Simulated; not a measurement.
# CdNa4P2, a composed functional: a self-consistent calculation at fixed positions

Program: an electronic-structure code (development build), plane waves with its own PAW datasets. The cell is disordered. It was generated, and needn't be a real material.

## Input

Lengths are in Å, energies in eV and positions fractional. Keys for the starting density, mixing and convergence are left out.

```yaml
crystal:
  lattice:
    - [6.045289, 0.117205, 1.209054]
    - [-0.195664, 6.708237, 1.190083]
    - [0.253123, -0.483584, 6.179217]
  atoms:
    - { symbol: Cd, position: [0.265988, 0.857586, 0.248585] }
    - { symbol: Na, position: [0.556444, 0.340441, 0.977806] }
    - { symbol: Na, position: [0.794275, 0.11684, 0.474757] }
    - { symbol: P, position: [0.352563, 0.876481, 0.710313] }
    - { symbol: P, position: [0.057284, 0.477072, 0.175583] }
    - { symbol: Na, position: [0.117495, 0.477345, 0.66153] }
    - { symbol: Na, position: [0.825017, 0.857103, 0.994167] }
kpoints:
  mp_grid: { grid: [3, 3, 3], shift: [0.0, 0.5, 0.5] }
magnetization:
  spin_polarized: false
scf:
  occupations: { method: gaussian, width: 0.0851 }
  lower_state_search: "off"
hamiltonian:
  pseudopotentials: { kind: paw }
  xc:
    exchange: { pbe: { weight: 1.0, kappa: 0.676, mu: 0.1725 } }
    correlation: { pbe: { weight: 1.0, beta: 0.0661 } }
basis:
  ecutwfc: 420
```

## Result

- Free energy: -15625.8201 eV per cell, -2232.2600 eV per atom (its zero depends on the PAW datasets)
- Energy extrapolated to zero smearing: -15625.8158 eV per cell
- Valence electrons: 66
- k-points at the start of the run: 14
- Spin: not polarised

Electrons near each atom are the smooth valence density's integral over a sphere (radii in Å: Cd 1.40, Na 1.40, P 1.39). The spheres may overlap, only waves up to 11 Å⁻¹ are summed, and the values aren't ionic charges.

| Atom | Electrons |
|---|---|
| Cd 1 | 18.53 |
| Na 2 | 8.14 |
| Na 3 | 8.18 |
| P 4 | 3.96 |
| P 5 | 4.03 |
| Na 6 | 8.18 |
| Na 7 | 8.17 |

Long-wave Fourier components of the smooth valence density, as its integral over the cell times exp(-iG·r), in electrons:

| h k l | d, Å | Re | Im |
|---|---|---|---|
| 0 1 0 | 6.784 | 8.85 | 9.51 |
| 0 0 1 | 6.005 | 4.75 | -10.6 |
| 1 0 0 | 5.995 | 3.88 | -10.3 |
| 1 0 1 | 4.843 | -16.8 | 5.12 |
| 0 1 1 | 4.719 | 7.99 | -8.16 |
| 1 1 0 | 4.498 | 11.7 | 5.50 |
| 1 -1 0 | 4.487 | -18.9 | -1.15 |
| 0 1 -1 | 4.303 | -13.6 | 17.0 |
| 1 1 1 | 4.093 | -13.0 | -7.74 |
| 1 0 -1 | 3.821 | 2.77 | 3.37 |
| 1 -1 1 | 3.806 | 3.96 | -4.78 |
| 1 -1 -1 | 3.415 | 22.6 | -22.8 |
| 0 2 0 | 3.392 | 2.00 | 25.0 |
| 1 1 -1 | 3.251 | 10.1 | 18.4 |

This state isn't known to be the ground state.
